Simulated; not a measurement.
# Cl2O2Sm2, PBE: a self-consistent calculation at fixed positions

Program: an electronic-structure code (development build), plane waves with its own PAW datasets. The cell is a known structure type with other elements put in, then strained and with its atoms displaced. It was generated, and needn't be a real material.

## Input

Lengths are in Å, energies in eV and positions fractional. Keys for the starting density, mixing and convergence are left out.

```yaml
crystal:
  lattice:
    - [3.774237, -0.026188, -0.005561]
    - [-0.026188, 3.87317, 0.021961]
    - [-0.011142, 0.044001, 7.549722]
  atoms:
    - { symbol: Cl, position: [0.515326, 0.940809, 0.641688] }
    - { symbol: Cl, position: [0.946936, 0.528398, 0.332628] }
    - { symbol: O, position: [0.978697, 0.996257, 0.982242] }
    - { symbol: O, position: [0.507211, 0.527652, 0.002461] }
    - { symbol: Sm, position: [0.534998, 0.997776, 0.164037] }
    - { symbol: Sm, position: [0.055301, 0.531136, 0.813373] }
kpoints:
  mp_grid: { grid: [5, 5, 3], shift: [0.0, 0.5, 0.0] }
magnetization:
  spin_polarized: false
scf:
  occupations: { method: fermi_dirac }
  lower_state_search: "off"
hamiltonian:
  pseudopotentials: { kind: paw }
  xc: pbe
basis:
  ecutwfc: 420
```

## Result

- Free energy: -19785.6435 eV per cell, -3297.6072 eV per atom (its zero depends on the PAW datasets)
- Energy extrapolated to zero smearing: -19784.9198 eV per cell
- Valence electrons: 58
- k-points at the start of the run: 38
- Spin: not polarised

Electrons near each atom are the smooth valence density's integral over a sphere (radii in Å: Cl 1.28, O 0.95, Sm 1.40). The spheres may overlap, only waves up to 11 Å⁻¹ are summed, and the values aren't ionic charges.

| Atom | Electrons |
|---|---|
| Cl 1 | 6.28 |
| Cl 2 | 6.27 |
| O 3 | 5.69 |
| O 4 | 5.69 |
| Sm 5 | 13.82 |
| Sm 6 | 13.77 |

Long-wave Fourier components of the smooth valence density, as its integral over the cell times exp(-iG·r), in electrons:

| h k l | d, Å | Re | Im |
|---|---|---|---|
| 0 0 1 | 7.549 | 17.3 | 0.88 |
| 0 1 0 | 3.873 | 0.01 | 5.81 |
| 0 0 2 | 3.775 | -5.38 | -1.30 |
| 1 0 0 | 3.774 | -0.65 | 1.58 |
| 0 1 1 | 3.462 | -1.26 | -9.53 |
| 0 1 -1 | 3.430 | 3.13 | 10.3 |
| 1 0 -1 | 3.380 | -6.38 | -10.7 |
| 1 0 1 | 3.372 | 4.90 | 10.2 |
| 1 -1 0 | 2.721 | -12.3 | 3.89 |
| 0 1 2 | 2.719 | 2.22 | -17.5 |
| 0 1 -2 | 2.688 | 2.89 | 15.6 |
| 1 1 0 | 2.684 | -11.7 | 4.03 |
| 1 0 -2 | 2.673 | -5.10 | -16.9 |
| 1 0 2 | 2.665 | 0.20 | 19.2 |

This state isn't known to be the ground state.
